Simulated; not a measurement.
# SbO6EuBa2, r2SCAN: a self-consistent calculation at fixed positions

Program: an electronic-structure code (development build), plane waves with its own PAW datasets. The cell is strained, with displaced atoms. It was generated, and needn't be a real material.

## Input

Lengths are in Å, energies in eV and positions fractional. Keys for the starting density, mixing and convergence are left out.

```yaml
crystal:
  lattice:
    - [0.018395, 4.257513, 4.208344]
    - [4.240866, -0.005942, 4.232681]
    - [4.219452, 4.260436, 0.015472]
  atoms:
    - { symbol: Sb, position: [0.986857, 0.993491, 0.003337] }
    - { symbol: O, position: [0.754678, 0.245302, 0.220894] }
    - { symbol: O, position: [0.231596, 0.77065, 0.22985] }
    - { symbol: O, position: [0.243486, 0.770323, 0.742733] }
    - { symbol: O, position: [0.75798, 0.218512, 0.763169] }
    - { symbol: O, position: [0.236535, 0.230419, 0.772185] }
    - { symbol: O, position: [0.759776, 0.782538, 0.229314] }
    - { symbol: Eu, position: [0.503601, 0.502667, 0.494074] }
    - { symbol: Ba, position: [0.247374, 0.25088, 0.243459] }
    - { symbol: Ba, position: [0.753305, 0.743599, 0.752689] }
kpoints:
  mp_grid: { grid: [4, 4, 4], shift: [0.5, 0.0, 0.0] }
magnetization:
  spin_polarized: false
scf:
  occupations: { method: fermi_dirac }
  lower_state_search: standard
hamiltonian:
  pseudopotentials: { kind: paw }
  xc: r2scan
basis:
  ecutwfc: 500
```

## Result

- Free energy: -30625.1007 eV per cell, -3062.5101 eV per atom (its zero depends on the PAW datasets)
- Energy extrapolated to zero smearing: -30625.0987 eV per cell
- Valence electrons: 88
- k-points at the start of the run: 32
- Spin: not polarised

Electrons near each atom are the smooth valence density's integral over a sphere (radii in Å: Sb 1.40, O 0.95, Eu 1.40, Ba 1.40). The spheres may overlap, only waves up to 11 Å⁻¹ are summed, and the values aren't ionic charges.

| Atom | Electrons |
|---|---|
| Sb 1 | 14.02 |
| O 2 | 5.76 |
| O 3 | 5.74 |
| O 4 | 5.74 |
| O 5 | 5.76 |
| O 6 | 5.72 |
| O 7 | 5.84 |
| Eu 8 | 14.99 |
| Ba 9 | 7.35 |
| Ba 10 | 7.35 |

Long-wave Fourier components of the smooth valence density, as its integral over the cell times exp(-iG·r), in electrons:

| h k l | d, Å | Re | Im |
|---|---|---|---|
| 0 1 0 | 4.906 | 2.66 | 0.60 |
| 1 1 1 | 4.897 | 0.71 | 1.22 |
| 0 0 1 | 4.873 | 2.23 | -0.59 |
| 1 0 0 | 4.869 | 0.76 | 1.24 |
| 1 0 1 | 4.262 | 22.8 | 1.52 |
| 0 1 1 | 4.221 | 22.8 | -0.44 |
| 1 1 0 | 4.213 | 22.8 | 1.23 |
| 1 -1 0 | 3.000 | 16.2 | 0.16 |
| 0 1 -1 | 2.999 | 16.5 | -1.23 |
| 1 1 2 | 2.998 | 16.3 | -1.72 |
| 1 2 1 | 2.996 | 16.2 | 2.94 |
| 2 1 1 | 2.993 | 15.9 | 1.32 |
| 1 0 -1 | 2.968 | 15.9 | 1.16 |
| 1 -1 1 | 2.569 | -0.86 | -0.04 |

This state isn't known to be the ground state.
